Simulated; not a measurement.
# Si4Cu4Mn5, a composed functional: a self-consistent calculation at fixed positions

Program: an electronic-structure code (development build), plane waves with its own PAW datasets. The cell is a known structure type with other elements put in, at an estimated volume. It was generated, and needn't be a real material.

## Input

Lengths are in Å, energies in eV and positions fractional. Keys for the starting density, mixing and convergence are left out.

```yaml
crystal:
  lattice:
    - [0.0, 0.0, 3.51922944]
    - [4.98052427, -4.98052427, 1.75961472]
    - [4.98052427, 4.98052427, -1.75961472]
  atoms:
    - { symbol: Si, position: [0.2481, 0.1923, 0.6885] }
    - { symbol: Si, position: [0.4404, 0.3115, 0.1923] }
    - { symbol: Si, position: [0.7519, 0.8077, 0.3115] }
    - { symbol: Si, position: [0.5596, 0.6885, 0.8077] }
    - { symbol: Cu, position: [0.39695, 0.68469, 0.47859] }
    - { symbol: Cu, position: [0.08164, 0.52141, 0.68469] }
    - { symbol: Cu, position: [0.60305, 0.31531, 0.52141] }
    - { symbol: Cu, position: [0.91836, 0.47859, 0.31531] }
    - { symbol: Mn, position: [0.12863, 0.06713, 0.32439] }
    - { symbol: Mn, position: [0.19576, 0.67561, 0.06713] }
    - { symbol: Mn, position: [0.87137, 0.93287, 0.67561] }
    - { symbol: Mn, position: [0.80424, 0.32439, 0.93287] }
    - { symbol: Mn, position: [0.5, 0.0, 0.0] }
kpoints:
  mp_grid: { grid: [5, 3, 3], shift: [0.5, 0.0, 0.0] }
magnetization:
  spin_polarized: false
scf:
  occupations: { method: fermi_dirac, width: 0.1479 }
  lower_state_search: "off"
hamiltonian:
  pseudopotentials: { kind: paw }
  xc: { exchange: { rpw86: 0.36, rpbe: 0.64 }, correlation: pbesol }
basis:
  ecutwfc: 420
```

## Result

- Free energy: -48725.4917 eV per cell, -3748.1147 eV per atom (its zero depends on the PAW datasets)
- Energy extrapolated to zero smearing: -48724.8000 eV per cell
- Valence electrons: 167
- k-points at the start of the run: 23
- Spin: not polarised

Electrons near each atom are the smooth valence density's integral over a sphere (radii in Å: Si 1.40, Cu 1.40, Mn 1.40). The spheres may overlap, only waves up to 11 Å⁻¹ are summed, and the values aren't ionic charges.

| Atom | Electrons |
|---|---|
| Si 1 | 3.72 |
| Si 2 | 3.72 |
| Si 3 | 3.72 |
| Si 4 | 3.72 |
| Cu 5 | 19.09 |
| Cu 6 | 19.09 |
| Cu 7 | 19.09 |
| Cu 8 | 19.09 |
| Mn 9 | 14.34 |
| Mn 10 | 14.34 |
| Mn 11 | 14.34 |
| Mn 12 | 14.34 |
| Mn 13 | 14.37 |

Long-wave Fourier components of the smooth valence density, as its integral over the cell times exp(-iG·r), in electrons:

| h k l | d, Å | Re | Im |
|---|---|---|---|
| 0 0 1 | 7.043 | -23.3 | 0.00 |
| 0 1 0 | 7.043 | -23.3 | 0.00 |
| 0 1 1 | 4.981 | 17.3 | 0.00 |
| 0 1 -1 | 4.981 | 17.3 | 0.00 |
| 0 0 2 | 3.522 | 17.2 | 0.00 |
| 0 2 0 | 3.522 | 17.2 | 0.00 |
| 1 0 0 | 3.318 | 11.3 | 0.00 |
| 1 0 -1 | 3.318 | 11.3 | 0.00 |
| 1 1 0 | 3.318 | 11.3 | 0.00 |
| 1 1 -1 | 3.318 | 11.3 | 0.00 |
| 0 1 2 | 3.150 | 15.3 | 0.00 |
| 0 1 -2 | 3.150 | -12.5 | 0.00 |
| 0 2 1 | 3.150 | -12.5 | 0.00 |
| 0 2 -1 | 3.150 | 15.3 | 0.00 |

This state isn't known to be the ground state.
